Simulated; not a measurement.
# Br2Au6, r2SCAN: a self-consistent calculation at fixed positions

Program: an electronic-structure code (development build), plane waves with its own PAW datasets. The cell is a known structure type with other elements put in, at an estimated volume. It was generated, and needn't be a real material.

## Input

Lengths are in Å, energies in eV and positions fractional. Keys for the starting density, mixing and convergence are left out.

```yaml
crystal:
  lattice:
    - [6.474628, 0.0, 0.0]
    - [0.0, 5.026263, 0.0]
    - [0.0, 0.0, 5.1295]
  atoms:
    - { symbol: Br, position: [0.0, 0.0, 0.655] }
    - { symbol: Br, position: [0.5, 0.5, 0.345] }
    - { symbol: Au, position: [0.0, 0.5, 0.345] }
    - { symbol: Au, position: [0.5, 0.0, 0.655] }
    - { symbol: Au, position: [0.25, 0.0, 0.155] }
    - { symbol: Au, position: [0.75, 0.0, 0.155] }
    - { symbol: Au, position: [0.75, 0.5, 0.845] }
    - { symbol: Au, position: [0.25, 0.5, 0.845] }
kpoints:
  mp_grid: { grid: [3, 4, 4], shift: [0.0, 0.0, 0.0] }
magnetization:
  spin_polarized: false
scf:
  occupations: { method: fermi_dirac }
  lower_state_search: "off"
hamiltonian:
  pseudopotentials: { kind: paw }
  xc: r2scan
basis:
  ecutwfc: 500
```

## Result

- Free energy: -84563.5697 eV per cell, -10570.4462 eV per atom (its zero depends on the PAW datasets)
- Energy extrapolated to zero smearing: -84563.5476 eV per cell
- Valence electrons: 128
- k-points at the start of the run: 18
- Spin: not polarised

Electrons near each atom are the smooth valence density's integral over a sphere (radii in Å: Br 1.40, Au 1.40). The spheres may overlap, only waves up to 11 Å⁻¹ are summed, and the values aren't ionic charges.

| Atom | Electrons |
|---|---|
| Br 1 | 6.02 |
| Br 2 | 6.02 |
| Au 3 | 17.67 |
| Au 4 | 17.67 |
| Au 5 | 17.66 |
| Au 6 | 17.66 |
| Au 7 | 17.66 |
| Au 8 | 17.66 |

Long-wave Fourier components of the smooth valence density, as its integral over the cell times exp(-iG·r), in electrons:

| h k l | d, Å | Re | Im |
|---|---|---|---|
| 0 0 1 | 5.130 | 12.2 | 0.00 |
| 1 0 1 | 4.021 | 0.00 | -16.8 |
| 1 0 -1 | 4.021 | 0.00 | 16.8 |
| 1 1 0 | 3.970 | -20.2 | 0.00 |
| 1 -1 0 | 3.970 | -20.2 | 0.00 |
| 0 1 1 | 3.590 | 0.00 | -16.0 |
| 0 1 -1 | 3.590 | 0.00 | 16.0 |
| 2 0 0 | 3.237 | -18.6 | 0.00 |
| 1 1 1 | 3.140 | 10.2 | 0.00 |
| 1 1 -1 | 3.140 | 10.2 | 0.00 |
| 1 -1 1 | 3.140 | 10.2 | 0.00 |
| 1 -1 -1 | 3.140 | 10.2 | 0.00 |
| 2 0 1 | 2.738 | -38.9 | 0.00 |
| 2 0 -1 | 2.738 | -38.9 | 0.00 |

This state isn't known to be the ground state.
